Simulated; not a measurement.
# Cr2Mn4O8, PBE +U: a self-consistent calculation at fixed positions

Program: an electronic-structure code (development build), plane waves with its own PAW datasets. The cell is a known structure type with other elements put in, at an estimated volume. It was generated, and needn't be a real material.

## Input

Lengths are in Å, energies in eV and positions fractional. Keys for the starting density, mixing and convergence are left out.

```yaml
crystal:
  lattice:
    - [0.0, 4.3406924, 4.3406924]
    - [4.3406924, 0.0, 4.3406924]
    - [4.3406924, 4.3406924, 0.0]
  atoms:
    - { symbol: Cr, position: [0.125, 0.125, 0.125], spin: 3.0 }
    - { symbol: Cr, position: [0.875, 0.875, 0.875], spin: 3.0 }
    - { symbol: Mn, position: [0.5, 0.5, 0.5], spin: -4.5 }
    - { symbol: Mn, position: [0.0, 0.5, 0.5], spin: -4.5 }
    - { symbol: Mn, position: [0.5, 0.5, 0.0], spin: -4.5 }
    - { symbol: Mn, position: [0.5, 0.0, 0.5], spin: -4.5 }
    - { symbol: O, position: [0.2611, 0.2611, 0.2611] }
    - { symbol: O, position: [0.2833, 0.7389, 0.7389] }
    - { symbol: O, position: [0.2611, 0.2611, 0.7167] }
    - { symbol: O, position: [0.7389, 0.2833, 0.7389] }
    - { symbol: O, position: [0.7167, 0.2611, 0.2611] }
    - { symbol: O, position: [0.7389, 0.7389, 0.7389] }
    - { symbol: O, position: [0.2611, 0.7167, 0.2611] }
    - { symbol: O, position: [0.7389, 0.7389, 0.2833] }
kpoints:
  mp_grid: { grid: [4, 4, 4], shift: [0.0, 0.0, 0.0] }
magnetization:
  spin_polarized: true
scf:
  occupations: { method: cold, width: 0.0121 }
hamiltonian:
  pseudopotentials: { kind: paw }
  xc: pbe
  hubbard:
    projectors: all-electron-ortho-atomic
    sites:
      - { species: Cr, l: d, u_eff: 3.43 }
      - { species: Mn, l: d, u_eff: 4.76 }
basis:
  ecutwfc: 420
```

## Result

- Free energy: -26881.0091 eV per cell, -1920.0721 eV per atom (its zero depends on the PAW datasets)
- Energy extrapolated to zero smearing: -26881.0091 eV per cell
- Valence electrons: 136
- k-points at the start of the run: 36 (the crystal's symmetry wasn't imposed)
- Spin: collinear
- Total spin moment of the cell: about -24.0 μB

Electrons near each atom are the smooth valence density's integral over a sphere (radii in Å: Cr 1.40, Mn 1.40, O 0.95). The spheres may overlap, only waves up to 11 Å⁻¹ are summed, and the values aren't ionic charges. The spin moments are the program's own, from other spheres that don't overlap.

| Atom | Electrons | Spin moment, μB |
|---|---|---|
| Cr 1 | 13.23 | -2.96 |
| Cr 2 | 13.23 | -2.97 |
| Mn 3 | 14.55 | -3.88 |
| Mn 4 | 14.55 | -3.89 |
| Mn 5 | 14.55 | -3.89 |
| Mn 6 | 14.55 | -3.88 |
| O 7 | 5.69 | 0.16 |
| O 8 | 5.69 | 0.15 |
| O 9 | 5.69 | 0.15 |
| O 10 | 5.69 | 0.16 |
| O 11 | 5.69 | 0.15 |
| O 12 | 5.69 | 0.16 |
| O 13 | 5.69 | 0.16 |
| O 14 | 5.69 | 0.15 |

Long-wave Fourier components of the smooth valence density, as its integral over the cell times exp(-iG·r), in electrons:

| h k l | d, Å | Re | Im |
|---|---|---|---|
| 0 0 1 | 5.012 | -13.5 | 0.00 |
| 0 1 0 | 5.012 | -13.5 | 0.00 |
| 1 0 0 | 5.012 | -13.5 | 0.00 |
| 1 1 1 | 5.012 | 13.5 | 0.00 |
| 1 0 1 | 4.341 | 0.02 | 0.00 |
| 0 1 -1 | 3.069 | 19.5 | 0.02 |
| 1 0 -1 | 3.069 | 19.5 | 0.03 |
| 1 1 2 | 3.069 | -19.5 | 0.02 |
| 1 2 1 | 3.069 | -19.5 | 0.00 |
| 1 -1 0 | 3.069 | 19.5 | 0.02 |
| 2 1 1 | 3.069 | -19.5 | -0.02 |
| 0 1 2 | 2.618 | -29.7 | 0.03 |
| 0 2 1 | 2.618 | -29.7 | 0.00 |
| 1 0 2 | 2.618 | -29.7 | 0.03 |

This state isn't known to be the ground state.
